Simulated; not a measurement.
# Ga2Tb, r2SCAN: a self-consistent calculation at fixed positions

Program: an electronic-structure code (development build), plane waves with its own PAW datasets. The cell matches entry 1527395 of the Crystallography Open Database, at 0.993 times its volume per atom.

## Input

Lengths are in Å, energies in eV and positions fractional. Keys for the starting density, mixing and convergence are left out.

```yaml
crystal:
  lattice:
    - [4.17007978, 0.0, 0.0]
    - [-2.08503989, 3.61139883, 0.0]
    - [0.0, 0.0, 4.00547137]
  atoms:
    - { symbol: Ga, position: [0.3333, 0.6667, 0.5] }
    - { symbol: Ga, position: [0.6666, 0.3333, 0.5] }
    - { symbol: Tb, position: [0.0, 0.0, 0.0] }
kpoints:
  mp_grid: { grid: [5, 5, 5], shift: [0.0, 0.0, 0.0] }
magnetization:
  spin_polarized: false
scf:
  occupations: { method: fermi_dirac }
  lower_state_search: standard
hamiltonian:
  pseudopotentials: { kind: paw }
  xc: r2scan
basis:
  ecutwfc: 500
```

## Result

- Free energy: -17533.9176 eV per cell, -5844.6392 eV per atom (its zero depends on the PAW datasets)
- Energy extrapolated to zero smearing: -17533.8528 eV per cell
- Valence electrons: 45
- k-points at the start of the run: 63 (the crystal's symmetry wasn't imposed)
- Spin: not polarised

Electrons near each atom are the smooth valence density's integral over a sphere (radii in Å: Ga 1.40, Tb 1.40). The spheres may overlap, only waves up to 11 Å⁻¹ are summed, and the values aren't ionic charges.

| Atom | Electrons |
|---|---|
| Ga 1 | 12.38 |
| Ga 2 | 12.38 |
| Tb 3 | 16.85 |

Long-wave Fourier components of the smooth valence density, as its integral over the cell times exp(-iG·r), in electrons:

| h k l | d, Å | Re | Im |
|---|---|---|---|
| 0 0 1 | 4.005 | -6.90 | 0.00 |
| 0 1 0 | 3.611 | 3.07 | 0.00 |
| 1 0 0 | 3.611 | 3.06 | 0.00 |
| 1 -1 0 | 3.611 | 3.06 | 0.00 |
| 0 1 1 | 2.682 | 19.1 | 0.00 |
| 0 1 -1 | 2.682 | 19.1 | 0.00 |
| 1 0 1 | 2.682 | 19.1 | 0.00 |
| 1 0 -1 | 2.682 | 19.1 | 0.00 |
| 1 -1 1 | 2.682 | 19.1 | 0.00 |
| 1 -1 -1 | 2.682 | 19.1 | 0.00 |
| 1 1 0 | 2.085 | 22.3 | 0.00 |
| 1 -2 0 | 2.085 | 22.3 | 0.00 |
| 2 -1 0 | 2.085 | 22.3 | 0.01 |
| 0 0 2 | 2.003 | 21.5 | 0.00 |

This state isn't known to be the ground state.
